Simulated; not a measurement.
# Ta3Ge6, ωPBEh: a self-consistent calculation at fixed positions

Program: an electronic-structure code (development build), plane waves with its own PAW datasets. The cell is strained, with displaced atoms. It was generated, and needn't be a real material.

## Input

Lengths are in Å, energies in eV and positions fractional. Keys for the starting density, mixing and convergence are left out.

```yaml
crystal:
  lattice:
    - [2.495206, 4.329849, -0.03761]
    - [-2.444663, 4.300668, -0.021997]
    - [-0.02409, -0.0531, 7.781552]
  atoms:
    - { symbol: Ta, position: [0.44296, 0.559483, 0.484141] }
    - { symbol: Ta, position: [0.545683, 0.914607, 0.821703] }
    - { symbol: Ta, position: [0.94451, 0.538815, 0.15589] }
    - { symbol: Ge, position: [0.181684, 0.14272, 0.537614] }
    - { symbol: Ge, position: [0.814009, 0.333201, 0.831192] }
    - { symbol: Ge, position: [0.624822, 0.192615, 0.216261] }
    - { symbol: Ge, position: [0.784997, 0.851959, 0.504635] }
    - { symbol: Ge, position: [0.15522, 0.680914, 0.854841] }
    - { symbol: Ge, position: [0.30418, 0.852477, 0.205945] }
kpoints:
  mp_grid: { grid: [3, 3, 1], shift: [0, 0, 0] }
magnetization:
  spin_polarized: false
scf:
  occupations: { method: fermi_dirac }
hamiltonian:
  pseudopotentials: { kind: paw }
  xc: wpbeh
basis:
  ecutwfc: 420
```

## Result

The hybrid ran on the mesh above. Its free energy and density were then corrected to a 4×4×3 mesh, by adding the change that a PBE run showed between the two meshes.

- Free energy: -55541.9145 eV per cell, -6171.3238 eV per atom (its zero depends on the PAW datasets)
- Valence electrons: 123
- k-points at the start of the run: 5
- Spin: not polarised

Electrons near each atom are the smooth valence density's integral over a sphere (radii in Å: Ta 1.40, Ge 1.40). The spheres may overlap, only waves up to 11 Å⁻¹ are summed, and the values aren't ionic charges.

| Atom | Electrons |
|---|---|
| Ta 1 | 11.25 |
| Ta 2 | 11.14 |
| Ta 3 | 10.88 |
| Ge 4 | 13.06 |
| Ge 5 | 13.01 |
| Ge 6 | 13.00 |
| Ge 7 | 13.07 |
| Ge 8 | 12.95 |
| Ge 9 | 13.03 |

Long-wave Fourier components of the smooth valence density, as its integral over the cell times exp(-iG·r), in electrons:

| h k l | d, Å | Re | Im |
|---|---|---|---|
| 0 0 1 | 7.781 | -5.09 | -0.51 |
| 1 1 0 | 4.315 | 2.54 | -3.35 |
| 1 0 0 | 4.309 | -2.42 | 1.65 |
| 0 1 0 | 4.266 | 4.95 | 9.36 |
| 0 0 2 | 3.890 | -7.24 | 4.58 |
| 1 1 -1 | 3.796 | 0.47 | 3.70 |
| 1 0 -1 | 3.789 | 7.06 | -5.24 |
| 1 1 1 | 3.752 | 9.22 | -1.57 |
| 1 0 1 | 3.750 | 2.87 | 10.7 |
| 0 1 -1 | 3.743 | -8.39 | 4.07 |
| 0 1 1 | 3.738 | -11.0 | -1.77 |
| 1 1 -2 | 2.909 | -5.15 | -8.36 |
| 1 0 -2 | 2.905 | 11.1 | -3.15 |
| 0 1 -2 | 2.877 | 5.29 | 11.2 |

This state isn't known to be the ground state.
